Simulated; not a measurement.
# Ni4Cl4O4, PBE +U: a self-consistent calculation at fixed positions

Program: an electronic-structure code (development build), plane waves with its own PAW datasets. The cell is a known structure type with other elements put in, at an estimated volume. It was generated, and needn't be a real material.

## Input

Lengths are in Å, energies in eV and positions fractional. Keys for the starting density, mixing and convergence are left out.

```yaml
crystal:
  lattice:
    - [3.72244695, 7.59379073, 0.0]
    - [0.0, 7.59379073, 3.27575343]
    - [3.72244695, 0.0, 3.27575343]
  atoms:
    - { symbol: Ni, position: [0.2985, 0.7985, 0.7015], spin: 2.0 }
    - { symbol: Ni, position: [0.7985, 0.2985, 0.2015], spin: -2.0 }
    - { symbol: Ni, position: [0.2015, 0.7015, 0.2985], spin: 2.0 }
    - { symbol: Ni, position: [0.7015, 0.2015, 0.7985], spin: -2.0 }
    - { symbol: Cl, position: [0.1525, 0.1525, 0.8475] }
    - { symbol: Cl, position: [0.6525, 0.6525, 0.3475] }
    - { symbol: Cl, position: [0.3475, 0.3475, 0.1525] }
    - { symbol: Cl, position: [0.8475, 0.8475, 0.6525] }
    - { symbol: O, position: [0.4585, 0.4585, 0.5415] }
    - { symbol: O, position: [0.9585, 0.9585, 0.0415] }
    - { symbol: O, position: [0.0415, 0.0415, 0.4585] }
    - { symbol: O, position: [0.5415, 0.5415, 0.9585] }
kpoints:
  mp_grid: { grid: [4, 4, 4], shift: [0.5, 0.5, 0.0] }
magnetization:
  spin_polarized: true
scf:
  occupations: { method: fermi_dirac, width: 0.0132 }
hamiltonian:
  pseudopotentials: { kind: paw }
  xc: pbe
  hubbard:
    projectors: all-electron-ortho-atomic
    sites: [{ species: Ni, l: d, u: 6.81, j: 0.58 }]
total_charge: -2
basis:
  ecutwfc: 420
```

## Result

- Free energy: -29923.2371 eV per cell, -2493.6031 eV per atom (its zero depends on the PAW datasets)
- Energy extrapolated to zero smearing: -29923.2360 eV per cell
- Valence electrons: 126
- k-points at the start of the run: 22
- Spin: collinear
- Total spin moment of the cell: about -6.0 μB

Electrons near each atom are the smooth valence density's integral over a sphere (radii in Å: Ni 1.38, Cl 1.28, O 0.95). The spheres may overlap, only waves up to 11 Å⁻¹ are summed, and the values aren't ionic charges. The spin moments are the program's own, from other spheres that don't overlap.

| Atom | Electrons | Spin moment, μB |
|---|---|---|
| Ni 1 | 18.22 | -1.43 |
| Ni 2 | 18.22 | -1.43 |
| Ni 3 | 18.22 | -1.43 |
| Ni 4 | 18.22 | -1.43 |
| Cl 5 | 6.37 | -0.05 |
| Cl 6 | 6.37 | -0.05 |
| Cl 7 | 6.37 | -0.05 |
| Cl 8 | 6.37 | -0.05 |
| O 9 | 5.74 | 0.07 |
| O 10 | 5.74 | 0.07 |
| O 11 | 5.74 | 0.07 |
| O 12 | 5.74 | 0.07 |

Long-wave Fourier components of the smooth valence density, as its integral over the cell times exp(-iG·r), in electrons:

| h k l | d, Å | Re | Im |
|---|---|---|---|
| 1 1 0 | 7.594 | 67.1 | 0.00 |
| 2 2 0 | 3.797 | 16.1 | 0.00 |
| 0 1 -1 | 3.342 | 0.00 | -37.8 |
| 2 1 1 | 3.342 | 0.00 | -37.8 |
| 1 0 -1 | 3.008 | 0.00 | 26.3 |
| 1 2 1 | 3.008 | 0.00 | 26.3 |
| 1 2 -1 | 2.658 | 0.00 | -26.1 |
| 3 2 1 | 2.658 | 0.00 | -26.1 |
| 3 3 0 | 2.531 | -3.39 | 0.00 |
| 2 1 -1 | 2.480 | 0.00 | 65.5 |
| 2 3 1 | 2.480 | 0.00 | 65.5 |
| 1 -1 0 | 2.459 | -23.0 | 0.00 |
| 1 1 2 | 2.459 | -23.0 | 0.00 |
| 0 2 0 | 2.340 | -28.7 | 0.00 |

This state isn't known to be the ground state.
